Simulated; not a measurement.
# C2Cu2Rb, r2SCAN0: a self-consistent calculation at fixed positions

Program: an electronic-structure code (development build), plane waves with its own PAW datasets. The cell is a crystal's, with a point defect. It was generated, and needn't be a real material.

## Input

Lengths are in Å, energies in eV and positions fractional. Keys for the starting density, mixing and convergence are left out.

```yaml
crystal:
  lattice:
    - [4.6142, 0.029112, 0.072405]
    - [0.029112, 4.894448, 0.129373]
    - [0.079818, 0.14262, 5.086351]
  atoms:
    - { symbol: C, position: [0.007742, 0.998234, 0.371149] }
    - { symbol: C, position: [0.011205, 0.998539, 0.634191] }
    - { symbol: Cu, position: [0.0109, 0.99051, 0.013299] }
    - { symbol: Rb, position: [0.50858, 0.502274, 0.523903] }
    - { symbol: Cu, position: [0.576174, 0.965584, 0.017209] }
kpoints:
  mp_grid: { grid: [3, 2, 2], shift: [0, 0, 0] }
magnetization:
  spin_polarized: false
scf:
  occupations: { method: fermi_dirac }
hamiltonian:
  pseudopotentials: { kind: paw }
  xc: r2scan0
basis:
  ecutwfc: 500
```

## Result

The hybrid ran on the mesh above. Its free energy and density were then corrected to a 4×4×4 mesh, by adding the change that an r2SCAN run showed between the two meshes.

- Free energy: -17035.1996 eV per cell, -3407.0399 eV per atom (its zero depends on the PAW datasets)
- Valence electrons: 55
- k-points at the start of the run: 8
- Spin: not polarised

Electrons near each atom are the smooth valence density's integral over a sphere (radii in Å: C 1.06, Cu 1.40, Rb 1.40). The spheres may overlap, only waves up to 11 Å⁻¹ are summed, and the values aren't ionic charges.

| Atom | Electrons |
|---|---|
| C 1 | 4.08 |
| C 2 | 4.01 |
| Cu 3 | 19.40 |
| Rb 4 | 7.47 |
| Cu 5 | 18.58 |

Long-wave Fourier components of the smooth valence density, as its integral over the cell times exp(-iG·r), in electrons:

| h k l | d, Å | Re | Im |
|---|---|---|---|
| 0 0 1 | 5.079 | 23.1 | -2.22 |
| 0 1 0 | 4.889 | 33.9 | 4.83 |
| 1 0 0 | 4.612 | 2.06 | 6.55 |
| 0 1 1 | 3.622 | 32.7 | 0.52 |
| 1 0 1 | 3.468 | 3.59 | 5.54 |
| 0 1 -1 | 3.431 | 31.1 | 7.69 |
| 1 1 0 | 3.373 | 10.4 | 3.29 |
| 1 0 -1 | 3.363 | 2.15 | 6.44 |
| 1 -1 0 | 3.337 | 13.2 | 7.32 |
| 1 1 1 | 2.891 | -5.99 | 4.98 |
| 1 -1 -1 | 2.808 | -4.41 | 7.02 |
| 1 -1 1 | 2.770 | -2.51 | 8.19 |
| 1 1 -1 | 2.735 | -6.43 | 3.02 |
| 0 0 2 | 2.539 | 29.2 | -6.09 |

This state isn't known to be the ground state.
